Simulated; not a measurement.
# Rb2Cl6Cr2, a composed functional: a self-consistent calculation at fixed positions

Program: an electronic-structure code (development build), plane waves with its own PAW datasets. The cell is a known structure type with other elements put in, at an estimated volume. It was generated, and needn't be a real material.

## Input

Lengths are in Å, energies in eV and positions fractional. Keys for the starting density, mixing and convergence are left out.

```yaml
crystal:
  lattice:
    - [3.58654949, 6.21208521, 0.0]
    - [-3.58654949, 6.21208521, 0.0]
    - [0.0, 0.0, 5.97923152]
  atoms:
    - { symbol: Rb, position: [0.3333, 0.3334, 0.75] }
    - { symbol: Rb, position: [0.6666, 0.6667, 0.25] }
    - { symbol: Cl, position: [0.15754, 0.15754, 0.25] }
    - { symbol: Cl, position: [0.84246, 0.31508, 0.75] }
    - { symbol: Cl, position: [0.68492, 0.15754, 0.25] }
    - { symbol: Cl, position: [0.84246, 0.84246, 0.75] }
    - { symbol: Cl, position: [0.15754, 0.68492, 0.25] }
    - { symbol: Cl, position: [0.31508, 0.84246, 0.75] }
    - { symbol: Cr, position: [0.0, 0.0, 0.0] }
    - { symbol: Cr, position: [0.0, 0.0, 0.5] }
kpoints:
  mp_grid: { grid: [3, 3, 3], shift: [0.0, 0.0, 0.0] }
magnetization:
  spin_polarized: false
scf:
  occupations: { method: fermi_dirac }
  lower_state_search: "off"
hamiltonian:
  pseudopotentials: { kind: paw }
  xc: { exchange: { rpw86: 0.16, rpbe: 0.84 }, correlation: lyp }
basis:
  ecutwfc: 420
```

## Result

- Free energy: -19859.0079 eV per cell, -1985.9008 eV per atom (its zero depends on the PAW datasets)
- Energy extrapolated to zero smearing: -19858.7623 eV per cell
- Valence electrons: 88
- k-points at the start of the run: 8
- Spin: not polarised

Electrons near each atom are the smooth valence density's integral over a sphere (radii in Å: Rb 1.40, Cl 1.28, Cr 1.40). The spheres may overlap, only waves up to 11 Å⁻¹ are summed, and the values aren't ionic charges.

| Atom | Electrons |
|---|---|
| Rb 1 | 7.42 |
| Rb 2 | 7.42 |
| Cl 3 | 6.26 |
| Cl 4 | 6.26 |
| Cl 5 | 6.26 |
| Cl 6 | 6.26 |
| Cl 7 | 6.26 |
| Cl 8 | 6.26 |
| Cr 9 | 13.20 |
| Cr 10 | 13.20 |

Long-wave Fourier components of the smooth valence density, as its integral over the cell times exp(-iG·r), in electrons:

| h k l | d, Å | Re | Im |
|---|---|---|---|
| 0 1 0 | 6.212 | 26.2 | 0.00 |
| 1 0 0 | 6.212 | 26.2 | 0.00 |
| 1 1 0 | 6.212 | 26.2 | 0.00 |
| 0 1 1 | 4.308 | 2.51 | 0.00 |
| 0 1 -1 | 4.308 | -2.51 | 0.00 |
| 1 0 1 | 4.308 | 2.51 | 0.00 |
| 1 0 -1 | 4.308 | -2.51 | 0.00 |
| 1 1 1 | 4.308 | -2.51 | 0.00 |
| 1 1 -1 | 4.308 | 2.51 | 0.00 |
| 1 -1 0 | 3.587 | 22.2 | 0.01 |
| 1 2 0 | 3.587 | 22.2 | 0.00 |
| 2 1 0 | 3.587 | 22.2 | 0.00 |
| 0 2 0 | 3.106 | 3.87 | 0.00 |
| 2 0 0 | 3.106 | 3.87 | 0.00 |

This state isn't known to be the ground state.
